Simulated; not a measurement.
# Nb2O8Tb2, BLYP: a self-consistent calculation at fixed positions

Program: an electronic-structure code (development build), plane waves with its own PAW datasets. The cell is a slab in vacuum. It was generated, and needn't be a real material.

## Input

Lengths are in Å, energies in eV and positions fractional. Keys for the starting density, mixing and convergence are left out.

```yaml
crystal:
  lattice:
    - [5.099545, 0.0, 0.0]
    - [2.474512, 6.250918, 0.0]
    - [0.0, 0.0, 20.65789364]
  atoms:
    - { symbol: Nb, position: [0.530224, 0.382578, 0.4778587] }
    - { symbol: Nb, position: [0.195794, 0.057668, 0.51885408] }
    - { symbol: O, position: [0.844826, 0.182069, 0.43558094] }
    - { symbol: O, position: [0.320232, 0.382694, 0.55292511] }
    - { symbol: O, position: [0.855962, 0.277678, 0.57039699] }
    - { symbol: O, position: [0.409173, 0.059051, 0.44996811] }
    - { symbol: O, position: [0.240952, 0.488399, 0.41516072] }
    - { symbol: O, position: [0.679663, 0.600214, 0.48308576] }
    - { symbol: O, position: [0.49312, 0.955383, 0.58853501] }
    - { symbol: O, position: [0.072069, 0.825295, 0.51043264] }
    - { symbol: Tb, position: [0.886619, 0.651948, 0.58852747] }
    - { symbol: Tb, position: [0.840581, 0.799627, 0.41146499] }
kpoints:
  mp_grid: { grid: [4, 3, 1], shift: [0.0, 0.5, 0.0] }
magnetization:
  spin_polarized: false
scf:
  occupations: { method: fermi_dirac, width: 0.0598 }
  lower_state_search: "off"
hamiltonian:
  pseudopotentials: { kind: paw }
  xc: blyp
efield:
  axis: 3
  dipole_correction: true
basis:
  ecutwfc: 420
```

## Result

- Free energy: -33617.8503 eV per cell, -2801.4875 eV per atom (its zero depends on the PAW datasets)
- Energy extrapolated to zero smearing: -33617.7932 eV per cell
- Valence electrons: 112
- k-points at the start of the run: 7
- Spin: not polarised

Electrons near each atom are the smooth valence density's integral over a sphere (radii in Å: Nb 1.40, O 0.95, Tb 1.40). The spheres may overlap, only waves up to 11 Å⁻¹ are summed, and the values aren't ionic charges.

| Atom | Electrons |
|---|---|
| Nb 1 | 12.20 |
| Nb 2 | 11.93 |
| O 3 | 5.70 |
| O 4 | 5.68 |
| O 5 | 5.55 |
| O 6 | 5.78 |
| O 7 | 5.67 |
| O 8 | 5.73 |
| O 9 | 5.60 |
| O 10 | 5.73 |
| Tb 11 | 16.70 |
| Tb 12 | 16.73 |

Long-wave Fourier components of the smooth valence density, as its integral over the cell times exp(-iG·r), in electrons:

| h k l | d, Å | Re | Im |
|---|---|---|---|
| 0 0 1 | 20.658 | -102 | -0.05 |
| 0 0 2 | 10.329 | 73.8 | 0.34 |
| 0 0 3 | 6.886 | -37.7 | -0.99 |
| 0 1 0 | 6.251 | -2.07 | 10.2 |
| 0 1 1 | 5.983 | 2.12 | -10.2 |
| 0 1 -1 | 5.983 | 1.02 | -4.28 |
| 0 1 2 | 5.348 | -1.11 | 4.44 |
| 0 1 -2 | 5.348 | 0.62 | -5.33 |
| 0 0 4 | 5.165 | 3.95 | 1.90 |
| 1 0 0 | 4.742 | 9.99 | 12.9 |
| 1 1 0 | 4.702 | -16.5 | 11.2 |
| 0 1 3 | 4.628 | -0.59 | 4.16 |
| 0 1 -3 | 4.628 | -2.21 | 14.5 |
| 1 0 1 | 4.621 | -6.43 | -8.36 |

A later search on this cell and these settings reached a state 2.2 meV per atom lower, so the state above isn't the ground state.
